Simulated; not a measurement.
# CaSnBe2O6, Hartree-Fock: a self-consistent calculation at fixed positions

Program: an electronic-structure code (development build), plane waves with its own PAW datasets. The cell is a known structure type with other elements put in, at an estimated volume. It was generated, and needn't be a real material.

## Input

Lengths are in Å, energies in eV and positions fractional. Keys for the starting density, mixing and convergence are left out.

```yaml
crystal:
  lattice:
    - [2.486409, 4.306586, 0.0]
    - [-2.486409, 4.306586, 0.0]
    - [-2.486409, 1.435525, 5.486683]
  atoms:
    - { symbol: Ca, position: [0.0, 0.0, 0.0] }
    - { symbol: Sn, position: [0.5, 0.0, 0.5] }
    - { symbol: Be, position: [0.2395, 0.521, 0.7185] }
    - { symbol: Be, position: [0.7605, 0.479, 0.2815] }
    - { symbol: O, position: [0.508, 0.219, 0.7251] }
    - { symbol: O, position: [0.273, 0.7829, 0.7251] }
    - { symbol: O, position: [0.9441, 0.5479, 0.7251] }
    - { symbol: O, position: [0.492, 0.781, 0.2749] }
    - { symbol: O, position: [0.727, 0.2171, 0.2749] }
    - { symbol: O, position: [0.0559, 0.4521, 0.2749] }
kpoints:
  mp_grid: { grid: [3, 3, 2], shift: [0, 0, 0] }
magnetization:
  spin_polarized: false
scf:
  occupations: { method: fermi_dirac }
hamiltonian:
  pseudopotentials: { kind: paw }
  xc: hf
total_charge: 1
basis:
  ecutwfc: 420
```

## Result

The hybrid ran on the mesh above. Its free energy and density were then corrected to a 4×5×4 mesh, by adding the change that a PBE run showed between the two meshes.

- Free energy: -11303.0060 eV per cell, -1130.3006 eV per atom (its zero depends on the PAW datasets)
- Valence electrons: 63
- k-points at the start of the run: 10
- Spin: not polarised

Electrons near each atom are the smooth valence density's integral over a sphere (radii in Å: Ca 1.40, Sn 1.40, Be 1.31, O 0.95). The spheres may overlap, only waves up to 11 Å⁻¹ are summed, and the values aren't ionic charges.

| Atom | Electrons |
|---|---|
| Ca 1 | 8.29 |
| Sn 2 | 12.22 |
| Be 3 | 6.72 |
| Be 4 | 6.72 |
| O 5 | 5.76 |
| O 6 | 5.75 |
| O 7 | 5.74 |
| O 8 | 5.76 |
| O 9 | 5.75 |
| O 10 | 5.74 |

Long-wave Fourier components of the smooth valence density, as its integral over the cell times exp(-iG·r), in electrons:

| h k l | d, Å | Re | Im |
|---|---|---|---|
| 0 0 1 | 5.487 | -8.97 | 0.00 |
| 0 1 1 | 4.166 | -4.89 | 0.00 |
| 1 0 0 | 4.166 | -4.97 | 0.00 |
| 1 1 0 | 4.166 | -4.91 | 0.00 |
| 1 1 1 | 3.816 | 8.61 | 0.00 |
| 0 1 0 | 3.816 | 8.65 | 0.00 |
| 1 0 -1 | 3.816 | 8.63 | 0.00 |
| 0 1 2 | 2.975 | 20.1 | 0.00 |
| 1 0 1 | 2.975 | 20.1 | 0.00 |
| 1 1 -1 | 2.975 | 20.1 | 0.00 |
| 0 0 2 | 2.743 | -12.3 | 0.00 |
| 0 1 -1 | 2.615 | 1.19 | 0.00 |
| 1 0 -2 | 2.615 | 1.23 | 0.00 |
| 1 1 2 | 2.615 | 1.20 | 0.00 |

This state isn't known to be the ground state.
